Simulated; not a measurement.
# C6Y6B2, r2SCAN: a self-consistent calculation at fixed positions

Program: an electronic-structure code (development build), plane waves with its own PAW datasets. The cell is a known structure type with other elements put in, then strained and with its atoms displaced. It was generated, and needn't be a real material.

## Input

Lengths are in Å, energies in eV and positions fractional. Keys for the starting density, mixing and convergence are left out.

```yaml
crystal:
  lattice:
    - [2.55799, 2.571595, 0.079275]
    - [2.547247, -2.56092, -0.033352]
    - [-0.144561, -0.352303, -16.662983]
  atoms:
    - { symbol: C, position: [0.56887, 0.384126, 0.761663] }
    - { symbol: C, position: [0.371003, 0.600344, 0.247917] }
    - { symbol: "Y", position: [0.554475, 0.430816, 0.605266] }
    - { symbol: "Y", position: [0.372265, 0.553317, 0.096596] }
    - { symbol: "Y", position: [0.405001, 0.595341, 0.401869] }
    - { symbol: "Y", position: [0.604286, 0.458373, 0.891992] }
    - { symbol: C, position: [0.081502, 0.942585, 0.594285] }
    - { symbol: C, position: [0.89696, 0.10778, 0.086197] }
    - { symbol: C, position: [0.901016, 0.119494, 0.42392] }
    - { symbol: C, position: [0.134412, 0.927852, 0.908462] }
    - { symbol: B, position: [0.990872, 0.050277, 0.509504] }
    - { symbol: B, position: [0.035091, 0.966814, 0.01417] }
    - { symbol: "Y", position: [0.03857, 0.911658, 0.732124] }
    - { symbol: "Y", position: [0.896793, 0.151778, 0.245742] }
kpoints:
  mp_grid: { grid: [5, 5, 1], shift: [0.5, 0.5, 0.0] }
magnetization:
  spin_polarized: false
scf:
  occupations: { method: fermi_dirac }
  lower_state_search: "off"
hamiltonian:
  pseudopotentials: { kind: paw }
  xc: r2scan
basis:
  ecutwfc: 500
```

## Result

- Free energy: -24986.1076 eV per cell, -1784.7220 eV per atom (its zero depends on the PAW datasets)
- Energy extrapolated to zero smearing: -24986.0527 eV per cell
- Valence electrons: 96
- k-points at the start of the run: 13
- Spin: not polarised

Electrons near each atom are the smooth valence density's integral over a sphere (radii in Å: C 1.06, Y 1.40, B 1.15). The spheres may overlap, only waves up to 11 Å⁻¹ are summed, and the values aren't ionic charges.

| Atom | Electrons |
|---|---|
| C 1 | 3.69 |
| C 2 | 3.63 |
| Y 3 | 8.99 |
| Y 4 | 9.03 |
| Y 5 | 8.88 |
| Y 6 | 9.05 |
| C 7 | 4.06 |
| C 8 | 4.05 |
| C 9 | 3.95 |
| C 10 | 3.61 |
| B 11 | 3.61 |
| B 12 | 3.31 |
| Y 13 | 9.01 |
| Y 14 | 8.93 |

Long-wave Fourier components of the smooth valence density, as its integral over the cell times exp(-iG·r), in electrons:

| h k l | d, Å | Re | Im |
|---|---|---|---|
| 0 0 1 | 16.649 | -0.68 | 1.36 |
| 0 0 2 | 8.325 | -3.66 | -3.17 |
| 0 0 3 | 5.550 | 0.53 | -0.70 |
| 0 0 4 | 4.162 | -7.44 | 1.89 |
| 1 0 0 | 3.625 | -1.52 | -1.16 |
| 0 1 0 | 3.612 | -5.54 | -2.48 |
| 1 0 -1 | 3.574 | 2.76 | 0.47 |
| 0 1 1 | 3.543 | -3.46 | 1.96 |
| 0 1 -1 | 3.517 | 0.28 | -1.34 |
| 1 0 1 | 3.511 | -2.79 | -1.03 |
| 1 0 -2 | 3.377 | -2.01 | 0.52 |
| 0 1 2 | 3.335 | -4.50 | -0.63 |
| 0 0 5 | 3.330 | -1.57 | -6.58 |
| 0 1 -2 | 3.292 | -1.17 | 3.82 |

This state isn't known to be the ground state.
